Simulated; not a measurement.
# TlClF, r2SCAN: a self-consistent calculation at fixed positions

Program: an electronic-structure code (development build), plane waves with its own PAW datasets. The system is an isolated atom, molecule or cluster in a periodic box.

## Input

Lengths are in Å, energies in eV and positions fractional. Keys for the starting density, mixing and convergence are left out.

```yaml
crystal:
  lattice:
    - [13.321661, 0.0, 0.0]
    - [0.0, 13.321661, 0.0]
    - [0.0, 0.0, 13.321661]
  atoms:
    - { symbol: Tl, position: [0.5, 0.5, 0.5], spin: 0.3333 }
    - { symbol: Cl, position: [0.5, 0.5, 0.670519105], spin: 0.3333 }
    - { symbol: F, position: [0.5, 0.5, 0.345549281], spin: 0.3333 }
kpoints:
  mp_grid: { grid: [1, 1, 1], shift: [0.0, 0.0, 0.0] }
magnetization:
  spin_polarized: true
scf:
  occupations: { method: gaussian, width: 0.1395 }
hamiltonian:
  pseudopotentials: { kind: paw }
  xc: r2scan
basis:
  ecutwfc: 500
```

## Result

- Free energy: -13350.6910 eV per cell, -4450.2303 eV per atom (its zero depends on the PAW datasets)
- Energy extrapolated to zero smearing: -13350.6910 eV per cell
- Valence electrons: 27
- k-points at the start of the run: 1
- Spin: collinear
- Total spin moment of the cell: about 1.0 μB

Electrons near each atom are the smooth valence density's integral over a sphere (radii in Å: Tl 1.40, Cl 1.28, F 0.96). The spheres may overlap, only waves up to 11 Å⁻¹ are summed, and the values aren't ionic charges. The spin moments are the program's own, from other spheres that don't overlap.

| Atom | Electrons | Spin moment, μB |
|---|---|---|
| Tl 1 | 11.35 | 0.12 |
| Cl 2 | 6.24 | 0.26 |
| F 3 | 6.64 | 0.27 |

Long-wave Fourier components of the smooth valence density, as its integral over the cell times exp(-iG·r), in electrons:

| h k l | d, Å | Re | Im |
|---|---|---|---|
| 0 0 1 | 13.322 | -19.4 | 0.15 |
| 0 1 0 | 13.322 | -26.2 | 0.00 |
| 1 0 0 | 13.322 | -26.2 | 0.00 |
| 0 1 1 | 9.420 | 18.8 | -0.01 |
| 0 1 -1 | 9.420 | 18.8 | 0.01 |
| 1 0 1 | 9.420 | 18.8 | -0.01 |
| 1 0 -1 | 9.420 | 18.8 | 0.01 |
| 1 1 0 | 9.420 | 25.4 | 0.00 |
| 1 -1 0 | 9.420 | 25.4 | 0.00 |
| 1 1 1 | 7.691 | -18.3 | -0.12 |
| 1 1 -1 | 7.691 | -18.3 | 0.12 |
| 1 -1 1 | 7.691 | -18.3 | -0.12 |
| 1 -1 -1 | 7.691 | -18.3 | 0.12 |
| 0 0 2 | 6.661 | 4.84 | 1.14 |

This state isn't known to be the ground state.
